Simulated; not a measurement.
# Hg4Ca2, r2SCANh: a self-consistent calculation at fixed positions

Program: an electronic-structure code (development build), plane waves with its own PAW datasets. The cell is a known structure type with other elements put in, then strained and with its atoms displaced. It was generated, and needn't be a real material.

## Input

Lengths are in Å, energies in eV and positions fractional. Keys for the starting density, mixing and convergence are left out.

```yaml
crystal:
  lattice:
    - [-2.451255, 3.792332, 4.193463]
    - [4.904346, -0.002819, 0.00363]
    - [2.446858, 3.760404, -4.167016]
  atoms:
    - { symbol: Hg, position: [0.16575, 0.260176, 0.848125] }
    - { symbol: Hg, position: [0.594753, 0.146164, 0.274111] }
    - { symbol: Hg, position: [0.846465, 0.915628, 0.053918] }
    - { symbol: Hg, position: [0.363354, 0.849778, 0.680431] }
    - { symbol: Ca, position: [0.816449, 0.557059, 0.772977] }
    - { symbol: Ca, position: [0.199018, 0.458627, 0.320707] }
kpoints:
  mp_grid: { grid: [2, 3, 2], shift: [0, 0, 0] }
magnetization:
  spin_polarized: false
scf:
  occupations: { method: fermi_dirac }
hamiltonian:
  pseudopotentials: { kind: paw }
  xc: r2scanh
basis:
  ecutwfc: 500
```

## Result

The hybrid ran on the mesh above. Its free energy and density were then corrected to a 3×4×3 mesh, by adding the change that an r2SCAN run showed between the two meshes.

- Free energy: -58950.4421 eV per cell, -9825.0737 eV per atom (its zero depends on the PAW datasets)
- Valence electrons: 100
- k-points at the start of the run: 8
- Spin: not polarised

Electrons near each atom are the smooth valence density's integral over a sphere (radii in Å: Hg 1.40, Ca 1.40). The spheres may overlap, only waves up to 11 Å⁻¹ are summed, and the values aren't ionic charges.

| Atom | Electrons |
|---|---|
| Hg 1 | 19.06 |
| Hg 2 | 18.63 |
| Hg 3 | 18.95 |
| Hg 4 | 18.75 |
| Ca 5 | 8.44 |
| Ca 6 | 8.35 |

Long-wave Fourier components of the smooth valence density, as the integral over the cell of the density times exp(-iG·r), in electrons:

| h k l | d, Å | Re | Im |
|---|---|---|---|
| 1 0 0 | 5.625 | -1.28 | -4.37 |
| 0 0 1 | 5.586 | 14.1 | 7.64 |
| 0 1 0 | 4.233 | 17.7 | -6.81 |
| 1 -1 -1 | 4.228 | 27.5 | 1.01 |
| 1 0 -1 | 4.182 | -3.56 | 3.98 |
| 1 -1 0 | 4.115 | -4.11 | 11.5 |
| 0 1 1 | 4.111 | -3.64 | -10.5 |
| 1 0 1 | 3.776 | 38.8 | 18.6 |
| 1 1 0 | 2.939 | -14.7 | 7.71 |
| 2 -1 -1 | 2.937 | -0.13 | -0.82 |
| 0 1 -1 | 2.929 | 16.5 | 2.27 |
| 1 -1 -2 | 2.924 | 28.5 | -1.58 |
| 2 -1 0 | 2.823 | 42.1 | 11.2 |
| 1 1 1 | 2.822 | 32.4 | 1.84 |

This state isn't known to be the ground state.
